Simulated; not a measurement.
# CuB2Fe2, PBE with spin-orbit coupling: a self-consistent calculation at fixed positions

Program: an electronic-structure code (development build), plane waves with its own PAW datasets. The cell is a known structure type with other elements put in, at an estimated volume. It was generated, and needn't be a real material.

## Input

Lengths are in Å, energies in eV and positions fractional. Keys for the starting density, mixing and convergence are left out.

```yaml
crystal:
  lattice:
    - [2.86154595, 0.0, 0.0]
    - [1.43077248, -5.40688176, 0.0]
    - [0.0, 0.0, -2.81455508]
  atoms:
    - { symbol: Cu, position: [0.0, 0.0, 0.0], spin: 1, spin_axis: [1.0, 0.0, 0.0] }
    - { symbol: B, position: [0.22, 0.56, 0.0] }
    - { symbol: B, position: [0.78, 0.44, 0.0] }
    - { symbol: Fe, position: [0.352, 0.296, 0.5], spin: 4, spin_axis: [1.0, 0.0, 0.0] }
    - { symbol: Fe, position: [0.648, 0.704, 0.5], spin: 4, spin_axis: [1.0, 0.0, 0.0] }
kpoints:
  mp_grid: { grid: [6, 4, 6], shift: [0.5, 0.5, 0.0] }
magnetization:
  noncollinear: true
  spin_orbit: true
scf:
  occupations: { method: gaussian, width: 0.1648 }
hamiltonian:
  pseudopotentials: { kind: paw_fr }
  xc: pbe
basis:
  ecutwfc: 420
```

## Result

The moments were held by a constraint that the input above leaves out: spin_locking {"lock_directions": true}.

- Free energy: -15899.0468 eV per cell, -3179.8094 eV per atom (its zero depends on the PAW datasets)
- Energy extrapolated to zero smearing: -15899.0281 eV per cell
- Valence electrons: 57
- k-points at the start of the run: 48
- Spin: spinor wavefunctions
- Total spin moment of the cell: about (2.2, 0.0, 0.0) μB

Electrons near each atom are the smooth valence density's integral over a sphere (radii in Å: Cu 1.40, B 1.15, Fe 1.40). The spheres may overlap, only waves up to 11 Å⁻¹ are summed, and the values aren't ionic charges. The spin moments are the program's own, under a smooth weight round each atom that overlaps its neighbours', so an atom can show some of a neighbour's spin and they needn't add up to the total.

| Atom | Electrons | Spin moment (x, y, z), μB |
|---|---|---|
| Cu 1 | 18.79 | 0.02, 0.00, 0.00 |
| B 2 | 3.89 | 0.09, 0.00, 0.00 |
| B 3 | 3.89 | 0.09, 0.00, 0.00 |
| Fe 4 | 16.56 | 1.07, 0.00, 0.00 |
| Fe 5 | 16.56 | 1.07, 0.00, 0.00 |

Long-wave Fourier components of the smooth valence density, as its integral over the cell times exp(-iG·r), in electrons:

| h k l | d, Å | Re | Im |
|---|---|---|---|
| 0 1 0 | 5.407 | 4.79 | 0.00 |
| 0 0 1 | 2.815 | -5.35 | 0.00 |
| 1 0 0 | 2.766 | 1.43 | 0.00 |
| 1 1 0 | 2.766 | 1.43 | 0.00 |
| 0 2 0 | 2.703 | -2.28 | 0.00 |
| 0 1 1 | 2.497 | 17.1 | 0.00 |
| 0 1 -1 | 2.497 | 17.1 | 0.00 |
| 1 2 0 | 2.241 | 29.0 | 0.00 |
| 1 -1 0 | 2.241 | 29.0 | 0.00 |
| 1 0 1 | 1.973 | 21.2 | 0.00 |
| 1 0 -1 | 1.973 | 21.2 | 0.00 |
| 1 1 1 | 1.973 | 21.2 | 0.00 |
| 1 1 -1 | 1.973 | 21.2 | 0.00 |
| 0 2 1 | 1.950 | 25.5 | 0.00 |
